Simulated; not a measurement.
# OBr3Li7, r2SCAN: a self-consistent calculation at fixed positions

Program: an electronic-structure code (development build), plane waves with its own PAW datasets. The cell is a crystal's, with a point defect. It was generated, and needn't be a real material.

## Input

Lengths are in Å, energies in eV and positions fractional. Keys for the starting density, mixing and convergence are left out.

```yaml
crystal:
  lattice:
    - [-0.031367, 3.901024, -0.000252]
    - [4.006973, -0.031367, 0.048127]
    - [1.858929, 1.935504, -10.883944]
  atoms:
    - { symbol: O, position: [0.0615, 0.084624, 0.82171] }
    - { symbol: Br, position: [0.282143, 0.347501, 0.374838] }
    - { symbol: Br, position: [0.707097, 0.648458, 0.614251] }
    - { symbol: Li, position: [0.543298, 0.058772, 0.803145] }
    - { symbol: Li, position: [0.1501, 0.5568, 0.813909] }
    - { symbol: Li, position: [0.375028, 0.981259, 0.174335] }
    - { symbol: Li, position: [0.899123, 0.423569, 0.194127] }
    - { symbol: Li, position: [0.969661, 0.996138, 0.002289] }
    - { symbol: Br, position: [0.503539, 0.493741, 0.005173] }
    - { symbol: Li, position: [0.158962, 0.227289, 0.635723] }
    - { symbol: Li, position: [0.832439, 0.842159, 0.368084] }
kpoints:
  mp_grid: { grid: [5, 5, 2], shift: [0.0, 0.0, 0.5] }
magnetization:
  spin_polarized: false
scf:
  occupations: { method: fermi_dirac, width: 0.0125 }
  lower_state_search: "off"
hamiltonian:
  pseudopotentials: { kind: paw }
  xc: r2scan
basis:
  ecutwfc: 500
```

## Result

- Free energy: -10394.9579 eV per cell, -944.9962 eV per atom (its zero depends on the PAW datasets)
- Energy extrapolated to zero smearing: -10394.9579 eV per cell
- Valence electrons: 48
- k-points at the start of the run: 25
- Spin: not polarised

Electrons near each atom are the smooth valence density's integral over a sphere (radii in Å: O 0.95, Br 1.40, Li 1.40). The spheres may overlap, only waves up to 11 Å⁻¹ are summed, and the values aren't ionic charges.

| Atom | Electrons |
|---|---|
| O 1 | 5.70 |
| Br 2 | 6.16 |
| Br 3 | 6.17 |
| Li 4 | 3.24 |
| Li 5 | 3.10 |
| Li 6 | 2.73 |
| Li 7 | 2.69 |
| Li 8 | 2.93 |
| Br 9 | 6.18 |
| Li 10 | 2.83 |
| Li 11 | 2.61 |

Long-wave Fourier components of the smooth valence density, as its integral over the cell times exp(-iG·r), in electrons:

| h k l | d, Å | Re | Im |
|---|---|---|---|
| 0 0 1 | 10.905 | 2.99 | 4.82 |
| 0 0 2 | 5.453 | -2.64 | 3.71 |
| 0 1 0 | 3.957 | -0.56 | -3.88 |
| 0 1 1 | 3.923 | 2.98 | 2.00 |
| 1 0 0 | 3.840 | 2.79 | -2.72 |
| 1 0 1 | 3.840 | -0.10 | 2.00 |
| 0 0 3 | 3.635 | 1.32 | -1.64 |
| 0 1 -1 | 3.544 | 2.39 | -4.52 |
| 0 1 2 | 3.474 | -0.98 | 6.25 |
| 1 0 -1 | 3.437 | -0.33 | -4.28 |
| 1 0 2 | 3.437 | 0.96 | 6.29 |
| 0 1 -2 | 2.986 | -6.86 | -0.98 |
| 0 1 3 | 2.916 | -8.08 | -0.25 |
| 1 0 -2 | 2.908 | -7.89 | -0.84 |

This state isn't known to be the ground state.
